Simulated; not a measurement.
# Pd3Tl3Y3, PBE +U: a self-consistent calculation at fixed positions

Program: an electronic-structure code (development build), plane waves with its own PAW datasets. The cell is disordered. It was generated, and needn't be a real material.

## Input

Lengths are in Å, energies in eV and positions fractional. Keys for the starting density, mixing and convergence are left out.

```yaml
crystal:
  lattice:
    - [6.161104, 0.049741, 0.598601]
    - [1.241674, 5.478352, 0.008246]
    - [-0.666133, 0.555652, 5.839551]
  atoms:
    - { symbol: Pd, position: [0.835626, 0.024049, 0.849395] }
    - { symbol: Tl, position: [0.610808, 0.448006, 0.979629] }
    - { symbol: Tl, position: [0.86, 0.524091, 0.465215] }
    - { symbol: Tl, position: [0.380411, 0.489669, 0.468712] }
    - { symbol: Pd, position: [0.542299, 0.820592, 0.669543] }
    - { symbol: Pd, position: [0.161336, 0.133782, 0.622447] }
    - { symbol: "Y", position: [0.781001, 0.054378, 0.335027] }
    - { symbol: "Y", position: [0.336665, 0.937944, 0.127618] }
    - { symbol: "Y", position: [0.11763, 0.533499, 0.918184] }
kpoints:
  mp_grid: { grid: [3, 4, 3], shift: [0.0, 0.5, 0.5] }
magnetization:
  spin_polarized: false
scf:
  occupations: { method: fermi_dirac, width: 0.1318 }
  lower_state_search: "off"
hamiltonian:
  pseudopotentials: { kind: paw }
  xc: pbe
  hubbard:
    projectors: all-electron-ortho-atomic
    sites: [{ species: Pd, l: d, u_eff: 2.99 }]
basis:
  ecutwfc: 420
```

## Result

- Free energy: -66795.9071 eV per cell, -7421.7675 eV per atom (its zero depends on the PAW datasets)
- Energy extrapolated to zero smearing: -66795.7388 eV per cell
- Valence electrons: 126
- k-points at the start of the run: 18
- Spin: not polarised

Electrons near each atom are the smooth valence density's integral over a sphere (radii in Å: Pd 1.40, Tl 1.40, Y 1.40). The spheres may overlap, only waves up to 11 Å⁻¹ are summed, and the values aren't ionic charges.

| Atom | Electrons |
|---|---|
| Pd 1 | 17.44 |
| Tl 2 | 11.54 |
| Tl 3 | 11.54 |
| Tl 4 | 11.46 |
| Pd 5 | 17.57 |
| Pd 6 | 17.47 |
| Y 7 | 8.99 |
| Y 8 | 8.88 |
| Y 9 | 8.90 |

Eigenvalues of the Hubbard occupation matrices (for one spin):

- Pd 1 4d: 0.93 0.94 0.95 0.95 0.97
- Pd 5 4d: 0.92 0.93 0.95 0.96 0.97
- Pd 6 4d: 0.93 0.93 0.95 0.96 0.97

Long-wave Fourier components of the smooth valence density, as its integral over the cell times exp(-iG·r), in electrons:

| h k l | d, Å | Re | Im |
|---|---|---|---|
| 1 0 0 | 6.024 | -4.48 | 7.56 |
| 0 0 1 | 5.887 | -11.1 | 25.6 |
| 0 1 0 | 5.454 | 9.45 | -0.19 |
| 1 1 0 | 4.603 | 2.39 | -11.7 |
| 1 0 -1 | 4.280 | 1.92 | 4.87 |
| 0 1 1 | 4.157 | 0.32 | 13.1 |
| 1 0 1 | 4.144 | -0.46 | 9.55 |
| 0 1 -1 | 3.861 | 4.94 | -11.3 |
| 1 1 1 | 3.694 | 22.2 | 7.95 |
| 1 -1 0 | 3.648 | 10.8 | 20.1 |
| 1 1 -1 | 3.562 | 6.98 | 19.8 |
| 1 -1 -1 | 3.201 | 7.09 | -17.1 |
| 2 0 0 | 3.012 | -6.94 | 2.29 |
| 1 -1 1 | 3.009 | -25.6 | 6.87 |

This state isn't known to be the ground state.
